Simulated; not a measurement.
# Bi2Zn2F10P2, PBE: a self-consistent calculation at fixed positions

Program: an electronic-structure code (development build), plane waves with its own PAW datasets. The cell is a known structure type with other elements put in, then strained and with its atoms displaced. It was generated, and needn't be a real material.

## Input

Lengths are in Å, energies in eV and positions fractional. Keys for the starting density, mixing and convergence are left out.

```yaml
crystal:
  lattice:
    - [4.004807, 5.754327, 0.003206]
    - [-3.793574, 5.750643, -0.004638]
    - [-1.915467, -0.568082, 5.039827]
  atoms:
    - { symbol: Bi, position: [0.95786, 0.272974, 0.892733] }
    - { symbol: Bi, position: [0.039467, 0.732801, 0.089598] }
    - { symbol: Zn, position: [0.722855, 0.137912, 0.317777] }
    - { symbol: Zn, position: [0.270202, 0.8651, 0.682839] }
    - { symbol: F, position: [0.924535, 0.008597, 0.736727] }
    - { symbol: F, position: [0.082854, 0.987504, 0.274305] }
    - { symbol: P, position: [0.366167, 0.321072, 0.652112] }
    - { symbol: P, position: [0.61909, 0.679329, 0.344571] }
    - { symbol: F, position: [0.23923, 0.550843, 0.605036] }
    - { symbol: F, position: [0.765611, 0.4519, 0.377] }
    - { symbol: F, position: [0.294799, 0.164032, 0.756037] }
    - { symbol: F, position: [0.704138, 0.833462, 0.246318] }
    - { symbol: F, position: [0.456155, 0.253102, 0.398649] }
    - { symbol: F, position: [0.546082, 0.738044, 0.602015] }
    - { symbol: F, position: [0.586955, 0.291485, 0.905019] }
    - { symbol: F, position: [0.407927, 0.699496, 0.098955] }
kpoints:
  mp_grid: { grid: [3, 3, 4], shift: [0.0, 0.0, 0.0] }
magnetization:
  spin_polarized: false
scf:
  occupations: { method: cold, width: 0.2038 }
  lower_state_search: "off"
hamiltonian:
  pseudopotentials: { kind: paw }
  xc: pbe
basis:
  ecutwfc: 420
```

## Result

- Free energy: -41007.9987 eV per cell, -2562.9999 eV per atom (its zero depends on the PAW datasets)
- Energy extrapolated to zero smearing: -41007.9960 eV per cell
- Valence electrons: 134
- k-points at the start of the run: 19
- Spin: not polarised

Electrons near each atom are the smooth valence density's integral over a sphere (radii in Å: Bi 1.40, Zn 1.40, F 0.96, P 1.39). The spheres may overlap, only waves up to 11 Å⁻¹ are summed, and the values aren't ionic charges.

| Atom | Electrons |
|---|---|
| Bi 1 | 12.86 |
| Bi 2 | 12.86 |
| Zn 3 | 11.32 |
| Zn 4 | 11.29 |
| F 5 | 6.75 |
| F 6 | 6.74 |
| P 7 | 9.83 |
| P 8 | 9.71 |
| F 9 | 6.94 |
| F 10 | 6.91 |
| F 11 | 6.93 |
| F 12 | 6.89 |
| F 13 | 6.79 |
| F 14 | 6.80 |
| F 15 | 6.80 |
| F 16 | 6.82 |

Long-wave Fourier components of the smooth valence density, as its integral over the cell times exp(-iG·r), in electrons:

| h k l | d, Å | Re | Im |
|---|---|---|---|
| 0 1 0 | 6.213 | 10.7 | 0.08 |
| 1 0 0 | 6.090 | 1.43 | -0.49 |
| 1 1 0 | 5.716 | 23.4 | 0.06 |
| 0 0 1 | 5.042 | -3.60 | 0.41 |
| 1 0 -1 | 4.809 | -6.35 | -1.05 |
| 0 1 1 | 4.474 | 10.1 | 0.83 |
| 1 1 -1 | 4.010 | -9.85 | 0.67 |
| 1 -1 0 | 3.648 | -4.40 | -0.93 |
| 1 -1 -1 | 3.624 | -0.22 | -1.08 |
| 1 1 1 | 3.587 | 16.7 | 0.77 |
| 0 1 -1 | 3.524 | -9.79 | -0.12 |
| 1 2 0 | 3.409 | 17.0 | 1.66 |
| 2 1 0 | 3.348 | 7.82 | -1.45 |
| 1 0 1 | 3.345 | 38.3 | 1.78 |

This state isn't known to be the ground state.
